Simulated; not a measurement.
# CsHgF3, PBE0 with spin-orbit coupling: a self-consistent calculation at fixed positions

Program: an electronic-structure code (development build), plane waves with its own PAW datasets. The cell is strained, with displaced atoms. It was generated, and needn't be a real material.

## Input

Lengths are in Å, energies in eV and positions fractional. Keys for the starting density, mixing and convergence are left out.

```yaml
crystal:
  lattice:
    - [4.479386, -0.019409, -0.007193]
    - [-0.019409, 4.549786, 0.00712]
    - [-0.007193, 0.00712, 4.564916]
  atoms:
    - { symbol: Cs, position: [0.030127, 0.993821, 0.002061] }
    - { symbol: Hg, position: [0.48443, 0.472439, 0.505573] }
    - { symbol: F, position: [0.008783, 0.523198, 0.493598] }
    - { symbol: F, position: [0.489161, 0.005785, 0.514933] }
    - { symbol: F, position: [0.476519, 0.497095, 0.003259] }
kpoints:
  mp_grid: { grid: [2, 2, 2], shift: [0, 0, 0] }
magnetization:
  noncollinear: true
  spin_orbit: true
scf:
  occupations: { method: gaussian, width: 0.0214 }
hamiltonian:
  pseudopotentials: { kind: paw_fr }
  xc: pbe0
basis:
  ecutwfc: 420
```

## Result

The hybrid ran on the mesh above. Its free energy and density were then corrected to a 4×4×4 mesh, by adding the change that a PBE run showed between the two meshes.

- Free energy: -21928.1608 eV per cell, -4385.6322 eV per atom (its zero depends on the PAW datasets)
- Valence electrons: 50
- k-points at the start of the run: 8
- Spin: spinor wavefunctions, with every site's spin moment under 0.01 μB

Electrons near each atom are the smooth valence density's integral over a sphere (radii in Å: Cs 1.40, Hg 1.40, F 0.96). The spheres may overlap, only waves up to 11 Å⁻¹ are summed, and the values aren't ionic charges.

| Atom | Electrons |
|---|---|
| Cs 1 | 6.70 |
| Hg 2 | 18.46 |
| F 3 | 6.72 |
| F 4 | 6.73 |
| F 5 | 6.71 |

Long-wave Fourier components of the smooth valence density, as the integral over the cell of the density times exp(-iG·r), in electrons:

| h k l | d, Å | Re | Im |
|---|---|---|---|
| 0 0 1 | 4.565 | -16.9 | 0.70 |
| 0 1 0 | 4.550 | -16.6 | -1.93 |
| 1 0 0 | 4.479 | -16.8 | -4.26 |
| 0 1 1 | 3.228 | 10.7 | 2.06 |
| 0 1 -1 | 3.217 | 10.5 | 1.27 |
| 1 -1 0 | 3.206 | 10.7 | -2.14 |
| 1 0 -1 | 3.202 | 10.6 | 1.65 |
| 1 0 1 | 3.192 | 10.7 | -0.65 |
| 1 1 0 | 3.178 | 10.2 | 4.88 |
| 1 -1 -1 | 2.629 | 6.18 | 2.02 |
| 1 -1 1 | 2.618 | 6.29 | 1.99 |
| 1 1 -1 | 2.608 | 6.55 | -3.24 |
| 1 1 1 | 2.608 | 6.48 | -3.31 |
| 0 0 2 | 2.282 | 24.4 | -1.37 |

This state isn't known to be the ground state.
